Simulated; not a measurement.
# Ba2OsO6W, BLYP: a self-consistent calculation at fixed positions

Program: an electronic-structure code (development build), plane waves with its own PAW datasets. The cell is a known structure type with other elements put in, then strained and with its atoms displaced. It was generated, and needn't be a real material.

## Input

Lengths are in Å, energies in eV and positions fractional. Keys for the starting density, mixing and convergence are left out.

```yaml
crystal:
  lattice:
    - [-0.037558, 4.044659, 4.081302]
    - [3.974103, 0.054215, 3.989529]
    - [3.988337, 3.96712, 0.039981]
  atoms:
    - { symbol: Ba, position: [0.262496, 0.239239, 0.245073] }
    - { symbol: Ba, position: [0.745171, 0.740648, 0.762505] }
    - { symbol: Os, position: [0.003114, 0.996898, 0.992234] }
    - { symbol: O, position: [0.746588, 0.262401, 0.283999] }
    - { symbol: O, position: [0.261516, 0.740647, 0.251269] }
    - { symbol: O, position: [0.276637, 0.7242, 0.724686] }
    - { symbol: O, position: [0.748274, 0.260047, 0.733296] }
    - { symbol: O, position: [0.266191, 0.252989, 0.730567] }
    - { symbol: O, position: [0.739663, 0.741663, 0.258806] }
    - { symbol: W, position: [0.521091, 0.490497, 0.491239] }
kpoints:
  mp_grid: { grid: [4, 4, 4], shift: [0.5, 0.0, 0.0] }
magnetization:
  spin_polarized: false
scf:
  occupations: { method: fermi_dirac, width: 0.011 }
  lower_state_search: "off"
hamiltonian:
  pseudopotentials: { kind: paw }
  xc: blyp
basis:
  ecutwfc: 420
```

## Result

- Free energy: -37176.8502 eV per cell, -3717.6850 eV per atom (its zero depends on the PAW datasets)
- Energy extrapolated to zero smearing: -37176.8502 eV per cell
- Valence electrons: 86
- k-points at the start of the run: 32
- Spin: not polarised

Electrons near each atom are the smooth valence density's integral over a sphere (radii in Å: Ba 1.40, Os 1.40, O 0.95, W 1.40). The spheres may overlap, only waves up to 11 Å⁻¹ are summed, and the values aren't ionic charges.

| Atom | Electrons |
|---|---|
| Ba 1 | 7.47 |
| Ba 2 | 7.47 |
| Os 3 | 15.02 |
| O 4 | 5.91 |
| O 5 | 5.79 |
| O 6 | 5.82 |
| O 7 | 5.86 |
| O 8 | 5.79 |
| O 9 | 5.83 |
| W 10 | 14.09 |

Long-wave Fourier components of the smooth valence density, as its integral over the cell times exp(-iG·r), in electrons:

| h k l | d, Å | Re | Im |
|---|---|---|---|
| 1 0 0 | 4.696 | -0.81 | 1.14 |
| 1 1 1 | 4.638 | -0.91 | 0.88 |
| 0 0 1 | 4.576 | -0.74 | 0.05 |
| 0 1 0 | 4.554 | -0.11 | -0.38 |
| 1 1 0 | 4.013 | 20.5 | -1.73 |
| 0 1 1 | 4.000 | 20.9 | 2.26 |
| 1 0 1 | 3.977 | 20.3 | -0.92 |
| 2 1 1 | 2.873 | 12.9 | -1.95 |
| 1 0 -1 | 2.851 | 13.2 | -1.72 |
| 1 -1 0 | 2.828 | 12.8 | -1.23 |
| 1 2 1 | 2.815 | 13.0 | 1.16 |
| 1 1 2 | 2.812 | 13.2 | 1.72 |
| 0 1 -1 | 2.780 | 12.3 | 1.47 |
| 2 1 0 | 2.450 | 3.05 | 1.09 |

This state isn't known to be the ground state.
